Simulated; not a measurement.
# RuO3Rb, LDA +U: a self-consistent calculation at fixed positions

Program: an electronic-structure code (development build), plane waves with its own PAW datasets. The cell is a known structure type with other elements put in, at an estimated volume. It was generated, and needn't be a real material.

## Input

Lengths are in Å, energies in eV and positions fractional. Keys for the starting density, mixing and convergence are left out.

```yaml
crystal:
  lattice:
    - [3.88475049, 0.0, 0.0]
    - [0.0, 3.88475049, 0.0]
    - [0.0, 0.0, 3.88475049]
  atoms:
    - { symbol: Ru, position: [0.0, 0.0, 0.0], spin: 3.0 }
    - { symbol: O, position: [0.5, 0.0, 0.0] }
    - { symbol: O, position: [0.0, 0.5, 0.0] }
    - { symbol: O, position: [0.0, 0.0, 0.5] }
    - { symbol: Rb, position: [0.5, 0.5, 0.5] }
kpoints:
  mp_grid: { grid: [5, 5, 5], shift: [0.5, 0.5, 0.5] }
magnetization:
  spin_polarized: true
scf:
  occupations: { method: fermi_dirac }
hamiltonian:
  pseudopotentials: { kind: paw }
  xc: lda
  hubbard:
    projectors: all-electron-ortho-atomic
    sites: [{ species: Ru, l: d, u_eff: 3.23 }]
basis:
  ecutwfc: 420
```

## Result

- Free energy: -10590.0847 eV per cell, -2118.0169 eV per atom (its zero depends on the PAW datasets)
- Energy extrapolated to zero smearing: -10590.0482 eV per cell
- Valence electrons: 43
- k-points at the start of the run: 10
- Spin: collinear
- Total spin moment of the cell: about 2.0 μB

Electrons near each atom are the smooth valence density's integral over a sphere (radii in Å: Ru 1.40, O 0.95, Rb 1.40). The spheres may overlap, only waves up to 11 Å⁻¹ are summed, and the values aren't ionic charges. The spin moments are the program's own, from other spheres that don't overlap.

| Atom | Electrons | Spin moment, μB |
|---|---|---|
| Ru 1 | 15.96 | 0.87 |
| O 2 | 5.67 | 0.23 |
| O 3 | 5.67 | 0.23 |
| O 4 | 5.67 | 0.23 |
| Rb 5 | 7.62 | 0.01 |

Eigenvalues of the Hubbard occupation matrices (spin up; spin down):

- Ru 1 4d: 0.44 0.44 0.93 0.93 0.93; 0.42 0.42 0.59 0.59 0.59

Long-wave Fourier components of the smooth valence density, as its integral over the cell times exp(-iG·r), in electrons:

| h k l | d, Å | Re | Im |
|---|---|---|---|
| 0 0 1 | 3.885 | 10.8 | 0.00 |
| 0 1 0 | 3.885 | 10.8 | 0.00 |
| 1 0 0 | 3.885 | 10.8 | 0.00 |
| 0 1 1 | 2.747 | 8.15 | 0.00 |
| 0 1 -1 | 2.747 | 8.15 | 0.00 |
| 1 0 1 | 2.747 | 8.15 | 0.00 |
| 1 0 -1 | 2.747 | 8.15 | 0.00 |
| 1 1 0 | 2.747 | 8.15 | 0.00 |
| 1 -1 0 | 2.747 | 8.15 | 0.00 |
| 1 1 1 | 2.243 | -6.00 | 0.00 |
| 1 1 -1 | 2.243 | -6.00 | 0.00 |
| 1 -1 1 | 2.243 | -6.00 | 0.00 |
| 1 -1 -1 | 2.243 | -6.00 | 0.00 |
| 0 0 2 | 1.942 | 15.7 | 0.00 |

This state isn't known to be the ground state.
